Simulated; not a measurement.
# Mg3Zn3Ag6Cu6S6, PBE: a self-consistent calculation at fixed positions

Program: an electronic-structure code (development build), plane waves with its own PAW datasets. The cell is a stack of two films. It was generated, and needn't be a real material.

## Input

Lengths are in Å, energies in eV and positions fractional. Keys for the starting density, mixing and convergence are left out.

```yaml
crystal:
  lattice:
    - [4.208558, -0.018309, -0.018714]
    - [2.120134, -3.646037, -0.032515]
    - [-0.12277, 0.175427, 27.235579]
  atoms:
    - { symbol: Mg, position: [0.841156, 0.067182, 0.021779] }
    - { symbol: Mg, position: [0.1627, 0.416748, 0.182627] }
    - { symbol: Mg, position: [0.500312, 0.738838, 0.345162] }
    - { symbol: Zn, position: [0.524094, 0.722043, 0.100368] }
    - { symbol: Zn, position: [0.839571, 0.056228, 0.263486] }
    - { symbol: Zn, position: [0.169709, 0.3866, 0.422852] }
    - { symbol: Ag, position: [0.205476, 0.374935, 0.062155] }
    - { symbol: Ag, position: [0.512058, 0.710712, 0.224438] }
    - { symbol: Ag, position: [0.848881, 0.066664, 0.385084] }
    - { symbol: Ag, position: [0.836944, 0.069519, 0.142374] }
    - { symbol: Ag, position: [0.172143, 0.398557, 0.30462] }
    - { symbol: Ag, position: [0.51556, 0.725439, 0.46359] }
    - { symbol: Cu, position: [0.240268, 0.654223, 0.872061] }
    - { symbol: Cu, position: [0.576097, 0.974682, 0.624053] }
    - { symbol: Cu, position: [0.230116, 0.660224, 0.554003] }
    - { symbol: Cu, position: [0.593059, 0.992014, 0.80106] }
    - { symbol: Cu, position: [0.243221, 0.664578, 0.693616] }
    - { symbol: Cu, position: [0.574544, 0.988164, 0.939303] }
    - { symbol: S, position: [0.238663, 0.658146, 0.62433] }
    - { symbol: S, position: [0.589833, 0.976768, 0.871884] }
    - { symbol: S, position: [0.924254, 0.314965, 0.532886] }
    - { symbol: S, position: [0.931335, 0.315414, 0.777981] }
    - { symbol: S, position: [0.908979, 0.327844, 0.716756] }
    - { symbol: S, position: [0.931813, 0.317994, 0.958743] }
kpoints:
  mp_grid: { grid: [5, 5, 1], shift: [0.5, 0.0, 0.5] }
magnetization:
  spin_polarized: false
scf:
  occupations: { method: fermi_dirac }
  lower_state_search: "off"
hamiltonian:
  pseudopotentials: { kind: paw }
  xc: pbe
basis:
  ecutwfc: 420
```

## Result

- Free energy: -106429.0297 eV per cell, -4434.5429 eV per atom (its zero depends on the PAW datasets)
- Energy extrapolated to zero smearing: -106428.8636 eV per cell
- Valence electrons: 330
- k-points at the start of the run: 13
- Spin: not polarised

Electrons near each atom are the smooth valence density's integral over a sphere (radii in Å: Mg 1.40, Zn 1.40, Ag 1.40, Cu 1.40, S 1.32). The spheres may overlap, only waves up to 11 Å⁻¹ are summed, and the values aren't ionic charges.

| Atom | Electrons |
|---|---|
| Mg 1 | 9.33 |
| Mg 2 | 9.15 |
| Mg 3 | 9.15 |
| Zn 4 | 11.31 |
| Zn 5 | 11.32 |
| Zn 6 | 11.28 |
| Ag 7 | 18.22 |
| Ag 8 | 18.19 |
| Ag 9 | 18.21 |
| Ag 10 | 18.19 |
| Ag 11 | 18.20 |
| Ag 12 | 18.04 |
| Cu 13 | 18.36 |
| Cu 14 | 18.35 |
| Cu 15 | 18.97 |
| Cu 16 | 18.93 |
| Cu 17 | 19.01 |
| Cu 18 | 19.20 |
| S 19 | 6.21 |
| S 20 | 6.33 |
| S 21 | 5.23 |
| S 22 | 6.13 |
| S 23 | 6.12 |
| S 24 | 5.38 |

Long-wave Fourier components of the smooth valence density, as its integral over the cell times exp(-iG·r), in electrons:

| h k l | d, Å | Re | Im |
|---|---|---|---|
| 0 0 1 | 27.233 | -1.80 | -19.4 |
| 0 0 2 | 13.617 | -7.88 | 1.32 |
| 0 0 3 | 9.078 | -1.52 | 4.02 |
| 0 0 4 | 6.808 | -27.3 | -0.42 |
| 0 0 5 | 5.447 | -3.57 | -13.7 |
| 0 0 6 | 4.539 | -16.4 | 1.04 |
| 0 0 7 | 3.890 | -2.88 | 10.7 |
| 1 1 0 | 3.656 | -3.88 | 36.5 |
| 0 1 0 | 3.637 | 15.9 | 33.0 |
| 1 1 -1 | 3.631 | 6.70 | 18.1 |
| 1 0 0 | 3.629 | -29.2 | -18.2 |
| 1 1 1 | 3.617 | -41.9 | 7.99 |
| 0 1 -1 | 3.611 | 45.6 | -36.9 |
| 0 1 1 | 3.599 | -6.26 | -10.0 |

This state isn't known to be the ground state.
